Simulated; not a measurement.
# P12Sm4, PBE: a self-consistent calculation at fixed positions

Program: an electronic-structure code (development build), plane waves with its own PAW datasets. The cell is a known structure type with other elements put in, at an estimated volume. It was generated, and needn't be a real material.

## Input

Lengths are in Å, energies in eV and positions fractional. Keys for the starting density, mixing and convergence are left out.

```yaml
crystal:
  lattice:
    - [7.414917, 0.0, 0.0]
    - [0.0, 7.843641, 0.0]
    - [0.0, 0.0, 4.899221]
  atoms:
    - { symbol: P, position: [0.0205, 0.25, 0.923] }
    - { symbol: P, position: [0.4795, 0.75, 0.423] }
    - { symbol: P, position: [0.5205, 0.25, 0.577] }
    - { symbol: P, position: [0.9795, 0.75, 0.077] }
    - { symbol: Sm, position: [0.36608, 0.25, 0.06192] }
    - { symbol: Sm, position: [0.13392, 0.75, 0.56192] }
    - { symbol: Sm, position: [0.86608, 0.25, 0.43808] }
    - { symbol: Sm, position: [0.63392, 0.75, 0.93808] }
    - { symbol: P, position: [0.165, 0.066, 0.3906] }
    - { symbol: P, position: [0.335, 0.934, 0.8906] }
    - { symbol: P, position: [0.665, 0.434, 0.1094] }
    - { symbol: P, position: [0.835, 0.566, 0.6094] }
    - { symbol: P, position: [0.835, 0.934, 0.6094] }
    - { symbol: P, position: [0.665, 0.066, 0.1094] }
    - { symbol: P, position: [0.335, 0.566, 0.8906] }
    - { symbol: P, position: [0.165, 0.434, 0.3906] }
kpoints:
  mp_grid: { grid: [3, 3, 4], shift: [0.0, 0.0, 0.5] }
magnetization:
  spin_polarized: false
scf:
  occupations: { method: fermi_dirac }
  lower_state_search: "off"
hamiltonian:
  pseudopotentials: { kind: paw }
  xc: pbe
basis:
  ecutwfc: 420
```

## Result

- Free energy: -42029.1936 eV per cell, -2626.8246 eV per atom (its zero depends on the PAW datasets)
- Energy extrapolated to zero smearing: -42028.2109 eV per cell
- Valence electrons: 124
- k-points at the start of the run: 8
- Spin: not polarised

Electrons near each atom are the smooth valence density's integral over a sphere (radii in Å: P 1.39, Sm 1.40). The spheres may overlap, only waves up to 11 Å⁻¹ are summed, and the values aren't ionic charges.

| Atom | Electrons |
|---|---|
| P 1 | 4.37 |
| P 2 | 4.37 |
| P 3 | 4.37 |
| P 4 | 4.37 |
| Sm 5 | 14.27 |
| Sm 6 | 14.27 |
| Sm 7 | 14.27 |
| Sm 8 | 14.27 |
| P 9 | 4.42 |
| P 10 | 4.42 |
| P 11 | 4.42 |
| P 12 | 4.42 |
| P 13 | 4.42 |
| P 14 | 4.42 |
| P 15 | 4.42 |
| P 16 | 4.42 |

Long-wave Fourier components of the smooth valence density, as its integral over the cell times exp(-iG·r), in electrons:

| h k l | d, Å | Re | Im |
|---|---|---|---|
| 0 1 1 | 4.155 | -17.7 | 0.00 |
| 0 1 -1 | 4.155 | 17.7 | 0.00 |
| 1 0 1 | 4.088 | -26.5 | 0.00 |
| 1 0 -1 | 4.088 | -26.5 | 0.00 |
| 0 2 0 | 3.922 | -39.7 | 0.00 |
| 2 0 0 | 3.708 | -4.56 | 0.00 |
| 1 1 1 | 3.625 | -24.2 | 0.00 |
| 1 1 -1 | 3.625 | -24.2 | 0.00 |
| 1 -1 1 | 3.625 | 24.2 | 0.00 |
| 1 -1 -1 | 3.625 | 24.2 | 0.00 |
| 2 1 0 | 3.352 | 30.0 | 0.00 |
| 2 -1 0 | 3.352 | -30.0 | 0.00 |
| 2 0 1 | 2.956 | 6.23 | 0.00 |
| 2 0 -1 | 2.956 | -6.23 | 0.00 |

This state isn't known to be the ground state.
